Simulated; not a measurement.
# CaO, r2SCAN: a self-consistent calculation at fixed positions

Program: an electronic-structure code (development build), plane waves with its own PAW datasets. The cell matches entry 9006707 of the Crystallography Open Database, at 0.989 times its volume per atom.

## Input

Lengths are in Å, energies in eV and positions fractional. Keys for the starting density, mixing and convergence are left out.

```yaml
crystal:
  lattice:
    - [0.0, 2.44541506, 2.44541506]
    - [2.44541506, 0.0, 2.44541506]
    - [2.44541506, 2.44541506, 0.0]
  atoms:
    - { symbol: Ca, position: [0.0, 0.0, 0.0] }
    - { symbol: O, position: [0.5, 0.5, 0.5] }
kpoints:
  mp_grid: { grid: [6, 6, 6], shift: [0.0, 0.0, 0.0] }
magnetization:
  spin_polarized: false
scf:
  occupations: { method: fermi_dirac }
  lower_state_search: "off"
hamiltonian:
  pseudopotentials: { kind: paw }
  xc: r2scan
basis:
  ecutwfc: 500
```

## Result

- Free energy: -2394.0602 eV per cell, -1197.0301 eV per atom (its zero depends on the PAW datasets)
- Energy extrapolated to zero smearing: -2394.0602 eV per cell
- Valence electrons: 16
- k-points at the start of the run: 16
- Spin: not polarised

Electrons near each atom are the smooth valence density's integral over a sphere (radii in Å: Ca 1.40, O 0.95). The spheres may overlap, only waves up to 11 Å⁻¹ are summed, and the values aren't ionic charges.

| Atom | Electrons |
|---|---|
| Ca 1 | 8.56 |
| O 2 | 5.67 |

Long-wave Fourier components of the smooth valence density, as its integral over the cell times exp(-iG·r), in electrons:

| h k l | d, Å | Re | Im |
|---|---|---|---|
| 0 0 1 | 2.824 | 0.94 | 0.00 |
| 0 1 0 | 2.824 | 0.94 | 0.00 |
| 1 0 0 | 2.824 | 0.94 | 0.00 |
| 1 1 1 | 2.824 | 0.94 | 0.00 |
| 0 1 1 | 2.445 | 8.57 | 0.00 |
| 1 0 1 | 2.445 | 8.57 | 0.00 |
| 1 1 0 | 2.445 | 8.57 | 0.00 |
| 0 1 -1 | 1.729 | 5.10 | 0.00 |
| 1 0 -1 | 1.729 | 5.10 | 0.00 |
| 1 1 2 | 1.729 | 5.10 | 0.00 |
| 1 2 1 | 1.729 | 5.10 | 0.00 |
| 1 -1 0 | 1.729 | 5.10 | 0.00 |
| 2 1 1 | 1.729 | 5.10 | 0.00 |
| 0 1 2 | 1.475 | 0.25 | 0.00 |

This state isn't known to be the ground state.
